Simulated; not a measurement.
# TmCs4O5, PBE +U: a self-consistent calculation at fixed positions

Program: an electronic-structure code (development build), plane waves with its own PAW datasets. The cell is a known structure type with other elements put in, at an estimated volume. It was generated, and needn't be a real material.

## Input

Lengths are in Å, energies in eV and positions fractional. Keys for the starting density, mixing and convergence are left out.

```yaml
crystal:
  lattice:
    - [0.0, 0.0, 5.57697359]
    - [4.55213418, -4.55213418, 2.78848629]
    - [4.55213418, 4.55213418, -2.78848629]
  atoms:
    - { symbol: Tm, position: [0.0, 0.0, 0.0] }
    - { symbol: Cs, position: [0.40318, 0.79487, 0.60123] }
    - { symbol: Cs, position: [0.19805, 0.39877, 0.79487] }
    - { symbol: Cs, position: [0.59682, 0.20513, 0.39877] }
    - { symbol: Cs, position: [0.80195, 0.60123, 0.20513] }
    - { symbol: O, position: [0.5, 0.0, 0.0] }
    - { symbol: O, position: [0.08289, 0.17642, 0.3422] }
    - { symbol: O, position: [0.25931, 0.6578, 0.17642] }
    - { symbol: O, position: [0.91711, 0.82358, 0.6578] }
    - { symbol: O, position: [0.74069, 0.3422, 0.82358] }
kpoints:
  mp_grid: { grid: [4, 3, 3], shift: [0.0, 0.0, 0.0] }
magnetization:
  spin_polarized: true
scf:
  occupations: { method: methfessel_paxton, width: 0.1321 }
hamiltonian:
  pseudopotentials: { kind: paw }
  xc: pbe
  hubbard:
    projectors: all-electron-ortho-atomic
    sites: [{ species: Tm, l: f, u_eff: 2.4 }]
basis:
  ecutwfc: 420
```

## Result

- Free energy: -38430.4549 eV per cell, -3843.0455 eV per atom (its zero depends on the PAW datasets)
- Energy extrapolated to zero smearing: -38430.4542 eV per cell
- Valence electrons: 89
- k-points at the start of the run: 19 (the crystal's symmetry wasn't imposed)
- Spin: collinear
- Total spin moment of the cell: about 5.0 μB

Electrons near each atom are the smooth valence density's integral over a sphere (radii in Å: Tm 1.40, Cs 1.40, O 0.95). The spheres may overlap, only waves up to 11 Å⁻¹ are summed, and the values aren't ionic charges. The spin moments are the program's own, from other spheres that don't overlap.

| Atom | Electrons | Spin moment, μB |
|---|---|---|
| Tm 1 | 20.54 | 1.75 |
| Cs 2 | 6.71 | 0.06 |
| Cs 3 | 6.71 | 0.06 |
| Cs 4 | 6.71 | 0.06 |
| Cs 5 | 6.71 | 0.06 |
| O 6 | 5.42 | 0.59 |
| O 7 | 5.45 | 0.59 |
| O 8 | 5.45 | 0.59 |
| O 9 | 5.45 | 0.59 |
| O 10 | 5.45 | 0.59 |

Eigenvalues of the Hubbard occupation matrices (spin up; spin down):

- Tm 1 4f: 1.00 1.00 1.00 1.00 1.00 1.00 1.00; 0.13 0.14 1.00 1.00 1.00 1.00 1.00

Long-wave Fourier components of the smooth valence density, as its integral over the cell times exp(-iG·r), in electrons:

| h k l | d, Å | Re | Im |
|---|---|---|---|
| 0 0 1 | 6.438 | 17.9 | 0.00 |
| 0 1 0 | 6.438 | 17.9 | 0.00 |
| 1 0 0 | 4.756 | 16.8 | 0.00 |
| 1 0 -1 | 4.756 | 16.8 | 0.00 |
| 1 1 0 | 4.756 | 16.8 | 0.00 |
| 1 1 -1 | 4.756 | 16.8 | 0.00 |
| 0 1 1 | 4.552 | 14.0 | 0.00 |
| 0 1 -1 | 4.552 | 14.0 | 0.00 |
| 1 0 1 | 3.288 | 8.53 | 0.00 |
| 1 -1 0 | 3.288 | 8.55 | 0.00 |
| 1 1 1 | 3.288 | 8.55 | 0.00 |
| 1 -1 -1 | 3.288 | 8.53 | 0.00 |
| 1 0 -2 | 3.288 | 8.55 | 0.00 |
| 1 2 0 | 3.288 | 8.53 | 0.00 |

This state isn't known to be the ground state. An open f shell has many self-consistent states, and a run often ends in a higher one.
